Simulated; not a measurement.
# O8Ta2In2, a composed functional: a self-consistent calculation at fixed positions

Program: an electronic-structure code (development build), plane waves with its own PAW datasets. The cell is a slab in vacuum. It was generated, and needn't be a real material.

## Input

Lengths are in Å, energies in eV and positions fractional. Keys for the starting density, mixing and convergence are left out.

```yaml
crystal:
  lattice:
    - [4.8231, 0.0, 0.0]
    - [0.220344, 7.561548, 0.0]
    - [0.0, 0.0, 14.152928]
  atoms:
    - { symbol: O, position: [0.230053, 0.180461, 0.172571] }
    - { symbol: O, position: [0.778082, 0.039682, 0.094177] }
    - { symbol: O, position: [0.762561, 0.386967, 0.164378] }
    - { symbol: O, position: [0.243154, 0.520348, 0.249798] }
    - { symbol: O, position: [0.28001, 0.805058, 0.128983] }
    - { symbol: O, position: [0.721978, 0.644505, 0.029474] }
    - { symbol: O, position: [0.724552, 0.754022, 0.21487] }
    - { symbol: O, position: [0.289479, 0.477401, 0.051445] }
    - { symbol: Ta, position: [0.507954, 0.580821, 0.156596] }
    - { symbol: Ta, position: [0.501216, 0.996813, 0.192108] }
    - { symbol: In, position: [0.995638, 0.85069, 0.018631] }
    - { symbol: In, position: [0.995935, 0.267968, 0.056609] }
kpoints:
  mp_grid: { grid: [4, 3, 1], shift: [0.5, 0.5, 0.0] }
magnetization:
  spin_polarized: false
scf:
  occupations: { method: fermi_dirac }
  lower_state_search: "off"
hamiltonian:
  pseudopotentials: { kind: paw }
  xc: { exchange: { rpbe: 0.26, b88: 0.74 }, correlation: pbe }
basis:
  ecutwfc: 420
```

## Result

- Free energy: -35699.8221 eV per cell, -2974.9852 eV per atom (its zero depends on the PAW datasets)
- Energy extrapolated to zero smearing: -35699.6728 eV per cell
- Valence electrons: 100
- k-points at the start of the run: 6
- Spin: not polarised

Electrons near each atom are the smooth valence density's integral over a sphere (radii in Å: O 0.95, Ta 1.40, In 1.40). The spheres may overlap, only waves up to 11 Å⁻¹ are summed, and the values aren't ionic charges.

| Atom | Electrons |
|---|---|
| O 1 | 5.68 |
| O 2 | 5.75 |
| O 3 | 5.70 |
| O 4 | 5.51 |
| O 5 | 5.74 |
| O 6 | 5.55 |
| O 7 | 5.71 |
| O 8 | 5.58 |
| Ta 9 | 12.17 |
| Ta 10 | 11.40 |
| In 11 | 11.57 |
| In 12 | 11.55 |

Long-wave Fourier components of the smooth valence density, as its integral over the cell times exp(-iG·r), in electrons:

| h k l | d, Å | Re | Im |
|---|---|---|---|
| 0 0 1 | 14.153 | 63.2 | -60.6 |
| 0 1 0 | 7.561 | -2.97 | 8.94 |
| 0 0 2 | 7.077 | 2.17 | -56.7 |
| 0 1 1 | 6.669 | 4.00 | 7.61 |
| 0 1 -1 | 6.669 | -3.98 | 1.83 |
| 0 1 2 | 5.167 | 1.41 | -0.21 |
| 0 1 -2 | 5.167 | 1.97 | 0.01 |
| 1 0 0 | 4.821 | -0.43 | 1.11 |
| 0 0 3 | 4.718 | -15.0 | -15.8 |
| 1 0 1 | 4.564 | 7.41 | 14.9 |
| 1 0 -1 | 4.564 | 10.1 | -8.48 |
| 1 1 0 | 4.120 | 0.82 | -5.35 |
| 1 -1 0 | 4.013 | 10.4 | 13.3 |
| 0 1 3 | 4.003 | -7.88 | 2.30 |

This state isn't known to be the ground state.
